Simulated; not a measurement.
# Ni4Ta2, r2SCAN: a self-consistent calculation at fixed positions

Program: an electronic-structure code (development build), plane waves with its own PAW datasets. The cell is strained, with displaced atoms. It was generated, and needn't be a real material.

## Input

Lengths are in Å, energies in eV and positions fractional. Keys for the starting density, mixing and convergence are left out.

```yaml
crystal:
  lattice:
    - [-1.53964, 1.576354, 3.898518]
    - [3.190447, -0.079144, 0.075932]
    - [-0.158288, 6.202008, -0.021896]
  atoms:
    - { symbol: Ni, position: [0.67694, 0.372793, 0.848521] }
    - { symbol: Ni, position: [0.605278, 0.305767, 0.36544] }
    - { symbol: Ni, position: [0.316349, 0.633239, 0.621979] }
    - { symbol: Ni, position: [0.293548, 0.641449, 0.171752] }
    - { symbol: Ta, position: [0.06319, 0.920166, 0.963337] }
    - { symbol: Ta, position: [0.951419, 0.008656, 0.536923] }
kpoints:
  mp_grid: { grid: [5, 6, 3], shift: [0.0, 0.0, 0.5] }
magnetization:
  spin_polarized: false
scf:
  occupations: { method: fermi_dirac }
  lower_state_search: "off"
hamiltonian:
  pseudopotentials: { kind: paw }
  xc: r2scan
basis:
  ecutwfc: 500
```

## Result

- Free energy: -43269.2995 eV per cell, -7211.5499 eV per atom (its zero depends on the PAW datasets)
- Energy extrapolated to zero smearing: -43269.2527 eV per cell
- Valence electrons: 98
- k-points at the start of the run: 46
- Spin: not polarised

Electrons near each atom are the smooth valence density's integral over a sphere (radii in Å: Ni 1.38, Ta 1.40). The spheres may overlap, only waves up to 11 Å⁻¹ are summed, and the values aren't ionic charges.

| Atom | Electrons |
|---|---|
| Ni 1 | 18.29 |
| Ni 2 | 18.05 |
| Ni 3 | 18.59 |
| Ni 4 | 18.00 |
| Ta 5 | 11.43 |
| Ta 6 | 11.54 |

Long-wave Fourier components of the smooth valence density, as the integral over the cell of the density times exp(-iG·r), in electrons:

| h k l | d, Å | Re | Im |
|---|---|---|---|
| 0 0 1 | 5.776 | -5.51 | 2.81 |
| 1 0 1 | 3.996 | -0.93 | 5.63 |
| 1 0 0 | 3.938 | -12.9 | -6.32 |
| 0 1 0 | 3.003 | -19.7 | 0.92 |
| 1 -1 0 | 2.905 | -12.1 | -4.98 |
| 0 0 2 | 2.888 | -1.73 | 1.39 |
| 1 0 2 | 2.878 | -25.2 | -6.52 |
| 1 -1 1 | 2.822 | 1.00 | -4.54 |
| 1 0 -1 | 2.814 | 11.8 | -4.96 |
| 0 1 1 | 2.753 | -0.56 | 3.24 |
| 0 1 -1 | 2.584 | -0.64 | 3.79 |
| 1 -1 -1 | 2.416 | -3.30 | -11.5 |
| 1 -1 2 | 2.278 | 53.2 | 0.87 |
| 0 1 2 | 2.167 | 45.7 | 2.81 |

This state isn't known to be the ground state. Spin polarisation was switched off, and a magnetic state may lie much lower.
